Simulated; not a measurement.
# Cu2Eu3Zn2P4Au, r2SCAN: a self-consistent calculation at fixed positions

Program: an electronic-structure code (development build), plane waves with its own PAW datasets. The cell is a crystal's, with a point defect. It was generated, and needn't be a real material.

## Input

Lengths are in Å, energies in eV and positions fractional. Keys for the starting density, mixing and convergence are left out.

```yaml
crystal:
  lattice:
    - [4.445712, 0.013829, -0.018665]
    - [-2.21088, 3.769067, 0.154671]
    - [-0.068407, 0.615081, 15.243586]
  atoms:
    - { symbol: Cu, position: [0.316598, 0.640969, 0.136383] }
    - { symbol: Cu, position: [0.674335, 0.344865, 0.863439] }
    - { symbol: Eu, position: [0.988965, 0.984475, 0.001061] }
    - { symbol: Zn, position: [0.330914, 0.68079, 0.56511] }
    - { symbol: Zn, position: [0.680447, 0.307372, 0.444791] }
    - { symbol: Eu, position: [0.016181, 0.006605, 0.26608] }
    - { symbol: Eu, position: [0.008889, 0.009355, 0.727026] }
    - { symbol: P, position: [0.344641, 0.626771, 0.867726] }
    - { symbol: P, position: [0.659977, 0.332299, 0.136938] }
    - { symbol: P, position: [0.32304, 0.662142, 0.395785] }
    - { symbol: P, position: [0.673478, 0.324662, 0.605635] }
    - { symbol: Au, position: [0.98701, 0.005239, 0.463866] }
kpoints:
  mp_grid: { grid: [5, 5, 2], shift: [0.0, 0.5, 0.0] }
magnetization:
  spin_polarized: false
scf:
  occupations: { method: fermi_dirac }
  lower_state_search: standard
hamiltonian:
  pseudopotentials: { kind: paw }
  xc: r2scan
total_charge: -1
basis:
  ecutwfc: 500
```

## Result

- Free energy: -62427.5529 eV per cell, -5202.2961 eV per atom (its zero depends on the PAW datasets)
- Energy extrapolated to zero smearing: -62427.2880 eV per cell
- Valence electrons: 153
- k-points at the start of the run: 26
- Spin: not polarised

Electrons near each atom are the smooth valence density's integral over a sphere (radii in Å: Cu 1.40, Eu 1.40, Zn 1.40, P 1.39, Au 1.40). The spheres may overlap, only waves up to 11 Å⁻¹ are summed, and the values aren't ionic charges.

| Atom | Electrons |
|---|---|
| Cu 1 | 18.50 |
| Cu 2 | 18.50 |
| Eu 3 | 14.73 |
| Zn 4 | 11.25 |
| Zn 5 | 11.64 |
| Eu 6 | 14.76 |
| Eu 7 | 14.73 |
| P 8 | 4.46 |
| P 9 | 4.48 |
| P 10 | 4.57 |
| P 11 | 4.52 |
| Au 12 | 18.10 |

Long-wave Fourier components of the smooth valence density, as its integral over the cell times exp(-iG·r), in electrons:

| h k l | d, Å | Re | Im |
|---|---|---|---|
| 0 0 1 | 15.208 | -4.22 | -3.75 |
| 0 0 2 | 7.604 | 13.7 | 5.19 |
| 0 0 3 | 5.069 | -30.0 | -8.63 |
| 1 0 0 | 3.840 | 20.6 | 0.09 |
| 1 -1 0 | 3.817 | 16.6 | 2.07 |
| 0 0 4 | 3.802 | 0.83 | 12.6 |
| 0 1 0 | 3.767 | 16.0 | -2.21 |
| 1 0 1 | 3.752 | -21.3 | -5.25 |
| 1 -1 -1 | 3.745 | -16.6 | 0.95 |
| 0 1 1 | 3.726 | 1.96 | -1.67 |
| 1 0 -1 | 3.695 | 9.38 | 3.50 |
| 1 -1 1 | 3.662 | 12.4 | -5.13 |
| 0 1 -1 | 3.591 | -23.1 | 4.51 |
| 0 1 2 | 3.486 | 27.3 | 7.06 |

This state isn't known to be the ground state.
